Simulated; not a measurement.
# Ni3Ga3Sm3, r2SCAN: a self-consistent calculation at fixed positions

Program: an electronic-structure code (development build), plane waves with its own PAW datasets. The cell is a known structure type with other elements put in, then strained and with its atoms displaced. It was generated, and needn't be a real material.

## Input

Lengths are in Å, energies in eV and positions fractional. Keys for the starting density, mixing and convergence are left out.

```yaml
crystal:
  lattice:
    - [3.70573, 6.239201, -0.030146]
    - [-3.630884, 6.195988, -0.032186]
    - [0.001238, -0.021834, 4.442495]
  atoms:
    - { symbol: Ni, position: [0.189491, 0.792469, 0.513199] }
    - { symbol: Ni, position: [0.791198, 0.953606, 0.516548] }
    - { symbol: Ni, position: [0.980732, 0.261901, 0.521121] }
    - { symbol: Ga, position: [0.990805, 0.017571, 0.005682] }
    - { symbol: Ga, position: [0.326639, 0.361218, 0.559941] }
    - { symbol: Ga, position: [0.664854, 0.673963, 0.506489] }
    - { symbol: Sm, position: [0.535348, 0.457538, 0.973134] }
    - { symbol: Sm, position: [0.401527, 0.030031, 0.97615] }
    - { symbol: Sm, position: [0.003249, 0.600826, 0.963551] }
kpoints:
  mp_grid: { grid: [3, 3, 4], shift: [0.5, 0.0, 0.0] }
magnetization:
  spin_polarized: false
scf:
  occupations: { method: fermi_dirac }
  lower_state_search: standard
hamiltonian:
  pseudopotentials: { kind: paw }
  xc: r2scan
basis:
  ecutwfc: 500
```

## Result

- Free energy: -53667.2983 eV per cell, -5963.0331 eV per atom (its zero depends on the PAW datasets)
- Energy extrapolated to zero smearing: -53666.9635 eV per cell
- Valence electrons: 141
- k-points at the start of the run: 19
- Spin: not polarised

Electrons near each atom are the smooth valence density's integral over a sphere (radii in Å: Ni 1.38, Ga 1.40, Sm 1.40). The spheres may overlap, only waves up to 11 Å⁻¹ are summed, and the values aren't ionic charges.

| Atom | Electrons |
|---|---|
| Ni 1 | 17.33 |
| Ni 2 | 17.33 |
| Ni 3 | 17.19 |
| Ga 4 | 11.93 |
| Ga 5 | 12.16 |
| Ga 6 | 12.04 |
| Sm 7 | 13.71 |
| Sm 8 | 13.63 |
| Sm 9 | 13.69 |

Long-wave Fourier components of the smooth valence density, as its integral over the cell times exp(-iG·r), in electrons:

| h k l | d, Å | Re | Im |
|---|---|---|---|
| 1 0 0 | 6.352 | 16.9 | -2.13 |
| 0 1 0 | 6.286 | 7.26 | 6.33 |
| 1 1 0 | 6.217 | 8.42 | 5.41 |
| 0 0 1 | 4.442 | -22.8 | 15.5 |
| 1 -1 0 | 3.668 | 16.5 | 4.61 |
| 1 0 -1 | 3.648 | -15.4 | -5.84 |
| 0 1 -1 | 3.637 | -6.26 | -2.03 |
| 1 0 1 | 3.633 | -9.48 | -6.04 |
| 1 1 -1 | 3.631 | 0.72 | 2.18 |
| 2 1 0 | 3.627 | 12.3 | -8.50 |
| 0 1 1 | 3.618 | -1.96 | -8.71 |
| 1 1 1 | 3.598 | -6.65 | -2.34 |
| 1 2 0 | 3.590 | -4.47 | 8.34 |
| 2 0 0 | 3.176 | 11.0 | 5.56 |

This state isn't known to be the ground state.
